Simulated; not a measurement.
# AlHF, PBE: a self-consistent calculation at fixed positions

Program: an electronic-structure code (development build), plane waves with its own PAW datasets. The system is an isolated atom, molecule or cluster in a periodic box.

## Input

Lengths are in Å, energies in eV and positions fractional. Keys for the starting density, mixing and convergence are left out.

```yaml
crystal:
  lattice:
    - [11.50827, 0.0, 0.0]
    - [0.0, 11.50827, 0.0]
    - [0.0, 0.0, 11.50827]
  atoms:
    - { symbol: Al, position: [0.5, 0.5, 0.5] }
    - { symbol: H, position: [0.5, 0.5, 0.626669789] }
    - { symbol: F, position: [0.5, 0.5, 0.340779805] }
kpoints:
  mp_grid: { grid: [1, 1, 1], shift: [0.0, 0.0, 0.0] }
magnetization:
  spin_polarized: false
scf:
  occupations: { method: fermi_dirac }
  lower_state_search: "off"
hamiltonian:
  pseudopotentials: { kind: paw }
  xc: pbe
basis:
  ecutwfc: 420
```

## Result

- Free energy: -1359.1382 eV per cell, -453.0461 eV per atom (its zero depends on the PAW datasets)
- Energy extrapolated to zero smearing: -1359.0680 eV per cell
- Valence electrons: 11
- k-points at the start of the run: 1
- Spin: not polarised

Electrons near each atom are the smooth valence density's integral over a sphere (radii in Å: Al 1.40, H 0.66, F 0.96). The spheres may overlap, only waves up to 11 Å⁻¹ are summed, and the values aren't ionic charges.

| Atom | Electrons |
|---|---|
| Al 1 | 2.29 |
| H 2 | 0.74 |
| F 3 | 6.65 |

Long-wave Fourier components of the smooth valence density, as its integral over the cell times exp(-iG·r), in electrons:

| h k l | d, Å | Re | Im |
|---|---|---|---|
| 0 0 1 | 11.508 | -6.83 | -5.33 |
| 0 1 0 | 11.508 | -10.5 | 0.00 |
| 1 0 0 | 11.508 | -10.5 | 0.00 |
| 0 1 1 | 8.138 | 6.50 | 5.20 |
| 0 1 -1 | 8.138 | 6.50 | -5.20 |
| 1 0 1 | 8.138 | 6.50 | 5.20 |
| 1 0 -1 | 8.138 | 6.50 | -5.20 |
| 1 1 0 | 8.138 | 10.1 | 0.00 |
| 1 -1 0 | 8.138 | 10.1 | 0.00 |
| 1 1 1 | 6.644 | -6.20 | -5.08 |
| 1 1 -1 | 6.644 | -6.20 | 5.08 |
| 1 -1 1 | 6.644 | -6.20 | -5.08 |
| 1 -1 -1 | 6.644 | -6.20 | 5.08 |
| 0 0 2 | 5.754 | -1.41 | 5.20 |

This state isn't known to be the ground state.
